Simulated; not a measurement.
# P4W2, PBE: a self-consistent calculation at fixed positions

Program: an electronic-structure code (development build), plane waves with its own PAW datasets. The cell is strained, with displaced atoms. It was generated, and needn't be a real material.

## Input

Lengths are in Å, energies in eV and positions fractional. Keys for the starting density, mixing and convergence are left out.

```yaml
crystal:
  lattice:
    - [3.1803, 0.006453, -0.003314]
    - [1.578772, -5.604452, -0.017215]
    - [0.005207, -0.013867, -5.008464]
  atoms:
    - { symbol: P, position: [0.413471, 0.10475, 0.914405] }
    - { symbol: P, position: [0.496879, 0.898503, 0.439223] }
    - { symbol: P, position: [0.308246, 0.41526, 0.253203] }
    - { symbol: P, position: [0.72263, 0.584804, 0.716101] }
    - { symbol: W, position: [0.062517, 0.796569, 0.941773] }
    - { symbol: W, position: [0.7868, 0.198122, 0.544306] }
kpoints:
  mp_grid: { grid: [6, 3, 4], shift: [0.0, 0.0, 0.0] }
magnetization:
  spin_polarized: false
scf:
  occupations: { method: fermi_dirac }
  lower_state_search: "off"
hamiltonian:
  pseudopotentials: { kind: paw }
  xc: pbe
basis:
  ecutwfc: 420
```

## Result

- Free energy: -23791.2724 eV per cell, -3965.2121 eV per atom (its zero depends on the PAW datasets)
- Energy extrapolated to zero smearing: -23791.2385 eV per cell
- Valence electrons: 48
- k-points at the start of the run: 38
- Spin: not polarised

Electrons near each atom are the smooth valence density's integral over a sphere (radii in Å: P 1.39, W 1.40). The spheres may overlap, only waves up to 11 Å⁻¹ are summed, and the values aren't ionic charges.

| Atom | Electrons |
|---|---|
| P 1 | 5.24 |
| P 2 | 5.01 |
| P 3 | 4.78 |
| P 4 | 5.37 |
| W 5 | 12.93 |
| W 6 | 13.10 |

Long-wave Fourier components of the smooth valence density, as its integral over the cell times exp(-iG·r), in electrons:

| h k l | d, Å | Re | Im |
|---|---|---|---|
| 0 1 0 | 5.608 | 6.47 | 0.04 |
| 0 0 1 | 5.008 | -1.32 | 7.36 |
| 0 1 1 | 3.746 | -2.02 | 15.5 |
| 0 1 -1 | 3.725 | 1.98 | 11.3 |
| 1 0 0 | 3.063 | 4.25 | 3.71 |
| 1 1 0 | 3.056 | 8.08 | 5.80 |
| 0 2 0 | 2.804 | -8.79 | -0.47 |
| 1 0 1 | 2.614 | 1.49 | -6.22 |
| 1 1 1 | 2.613 | -2.33 | 7.43 |
| 1 0 -1 | 2.612 | 7.13 | -11.4 |
| 1 1 -1 | 2.605 | -2.44 | 2.29 |
| 0 0 2 | 2.504 | 8.42 | 2.25 |
| 0 2 1 | 2.452 | 2.19 | 1.67 |
| 0 2 -1 | 2.441 | -2.64 | 7.41 |

This state isn't known to be the ground state.
